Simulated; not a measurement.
# Eu2Ge4P4, PBE: a self-consistent calculation at fixed positions

Program: an electronic-structure code (development build), plane waves with its own PAW datasets. The cell is a known structure type with other elements put in, at an estimated volume. It was generated, and needn't be a real material.

## Input

Lengths are in Å, energies in eV and positions fractional. Keys for the starting density, mixing and convergence are left out.

```yaml
crystal:
  lattice:
    - [3.95523988, 0.0, 0.0]
    - [-1.97762045, 3.42534291, 0.0]
    - [0.0, 0.0, 17.04485888]
  atoms:
    - { symbol: Eu, position: [0.0, 0.0, 0.0], spin: 7.0 }
    - { symbol: Eu, position: [0.0, 0.0, 0.5], spin: -7.0 }
    - { symbol: Ge, position: [0.6667, 0.3333, 0.17155] }
    - { symbol: Ge, position: [0.3334, 0.6667, 0.67155] }
    - { symbol: Ge, position: [0.6667, 0.3333, 0.32845] }
    - { symbol: Ge, position: [0.3333, 0.6666, 0.82845] }
    - { symbol: P, position: [0.3333, 0.6667, 0.10706] }
    - { symbol: P, position: [0.6666, 0.3333, 0.60706] }
    - { symbol: P, position: [0.3333, 0.6667, 0.39294] }
    - { symbol: P, position: [0.6667, 0.3334, 0.89294] }
kpoints:
  mp_grid: { grid: [5, 5, 1], shift: [0.0, 0.0, 0.0] }
magnetization:
  spin_polarized: true
scf:
  occupations: { method: fermi_dirac }
hamiltonian:
  pseudopotentials: { kind: paw }
  xc: pbe
basis:
  ecutwfc: 420
```

## Result

- Free energy: -37739.3487 eV per cell, -3773.9349 eV per atom (its zero depends on the PAW datasets)
- Energy extrapolated to zero smearing: -37739.2440 eV per cell
- Valence electrons: 110
- k-points at the start of the run: 13
- Spin: collinear
- Total spin moment of the cell: about 0.0 μB

Electrons near each atom are the smooth valence density's integral over a sphere (radii in Å: Eu 1.40, Ge 1.40, P 1.39). The spheres may overlap, only waves up to 11 Å⁻¹ are summed, and the values aren't ionic charges. The spin moments are the program's own, from other spheres that don't overlap.

| Atom | Electrons | Spin moment, μB |
|---|---|---|
| Eu 1 | 14.95 | 6.65 |
| Eu 2 | 14.95 | -6.65 |
| Ge 3 | 12.78 | 0.00 |
| Ge 4 | 12.78 | 0.00 |
| Ge 5 | 12.78 | 0.00 |
| Ge 6 | 12.78 | 0.00 |
| P 7 | 4.59 | 0.00 |
| P 8 | 4.59 | 0.00 |
| P 9 | 4.59 | 0.00 |
| P 10 | 4.59 | 0.00 |

Long-wave Fourier components of the smooth valence density, as its integral over the cell times exp(-iG·r), in electrons:

| h k l | d, Å | Re | Im |
|---|---|---|---|
| 0 0 2 | 8.522 | 5.99 | 0.00 |
| 0 0 4 | 4.261 | -3.76 | 0.00 |
| 0 1 0 | 3.425 | -3.80 | 0.00 |
| 1 -1 0 | 3.425 | -3.81 | 0.00 |
| 1 0 0 | 3.425 | -3.80 | 0.00 |
| 0 1 1 | 3.358 | -26.4 | -0.01 |
| 0 1 -1 | 3.358 | 26.4 | 0.00 |
| 1 -1 1 | 3.358 | -26.4 | 0.01 |
| 1 -1 -1 | 3.358 | 26.4 | -0.01 |
| 1 0 1 | 3.358 | 26.4 | -0.01 |
| 1 0 -1 | 3.358 | -26.4 | 0.00 |
| 0 1 2 | 3.178 | 30.5 | 0.00 |
| 0 1 -2 | 3.178 | 30.5 | 0.01 |
| 1 -1 2 | 3.178 | 30.5 | 0.00 |

This state isn't known to be the ground state.
